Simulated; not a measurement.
# YC2, r2SCAN: a self-consistent calculation at fixed positions

Program: an electronic-structure code (development build), plane waves with its own PAW datasets. The cell is a known structure type with other elements put in, then strained and with its atoms displaced. It was generated, and needn't be a real material.

## Input

Lengths are in Å, energies in eV and positions fractional. Keys for the starting density, mixing and convergence are left out.

```yaml
crystal:
  lattice:
    - [3.536287, -0.076942, -0.02285]
    - [-1.834777, 3.235043, 0.035596]
    - [-0.016935, 0.020686, 2.90388]
  atoms:
    - { symbol: "Y", position: [0.035336, 0.982533, 0.97663] }
    - { symbol: C, position: [0.333885, 0.662198, 0.476896] }
    - { symbol: C, position: [0.581026, 0.347331, 0.494773] }
kpoints:
  mp_grid: { grid: [6, 6, 6], shift: [0.0, 0.5, 0.5] }
magnetization:
  spin_polarized: false
scf:
  occupations: { method: cold, width: 0.186 }
  lower_state_search: "off"
hamiltonian:
  pseudopotentials: { kind: paw }
  xc: r2scan
basis:
  ecutwfc: 500
```

## Result

- Free energy: -4359.2860 eV per cell, -1453.0953 eV per atom (its zero depends on the PAW datasets)
- Energy extrapolated to zero smearing: -4359.2855 eV per cell
- Valence electrons: 19
- k-points at the start of the run: 108
- Spin: not polarised

Electrons near each atom are the smooth valence density's integral over a sphere (radii in Å: Y 1.40, C 1.06). The spheres may overlap, only waves up to 11 Å⁻¹ are summed, and the values aren't ionic charges.

| Atom | Electrons |
|---|---|
| Y 1 | 9.43 |
| C 2 | 3.64 |
| C 3 | 3.73 |

Long-wave Fourier components of the smooth valence density, as its integral over the cell times exp(-iG·r), in electrons:

| h k l | d, Å | Re | Im |
|---|---|---|---|
| 0 1 0 | 3.194 | 2.92 | 0.71 |
| 1 -1 0 | 3.149 | 4.38 | -2.20 |
| 1 0 0 | 3.038 | 1.93 | -2.13 |
| 0 0 1 | 2.904 | 0.72 | 0.37 |
| 0 1 1 | 2.164 | 4.81 | 0.95 |
| 1 -1 -1 | 2.154 | 3.27 | -1.38 |
| 0 1 -1 | 2.133 | 4.47 | -0.24 |
| 1 -1 1 | 2.116 | 3.72 | -0.28 |
| 1 0 -1 | 2.103 | 4.84 | -0.73 |
| 1 0 1 | 2.095 | 4.71 | 0.41 |
| 1 -2 0 | 1.859 | 4.02 | -0.39 |
| 1 1 0 | 1.791 | 3.74 | 0.18 |
| 2 -1 0 | 1.767 | 2.94 | -0.30 |
| 0 2 0 | 1.597 | 0.95 | 0.36 |

This state isn't known to be the ground state.
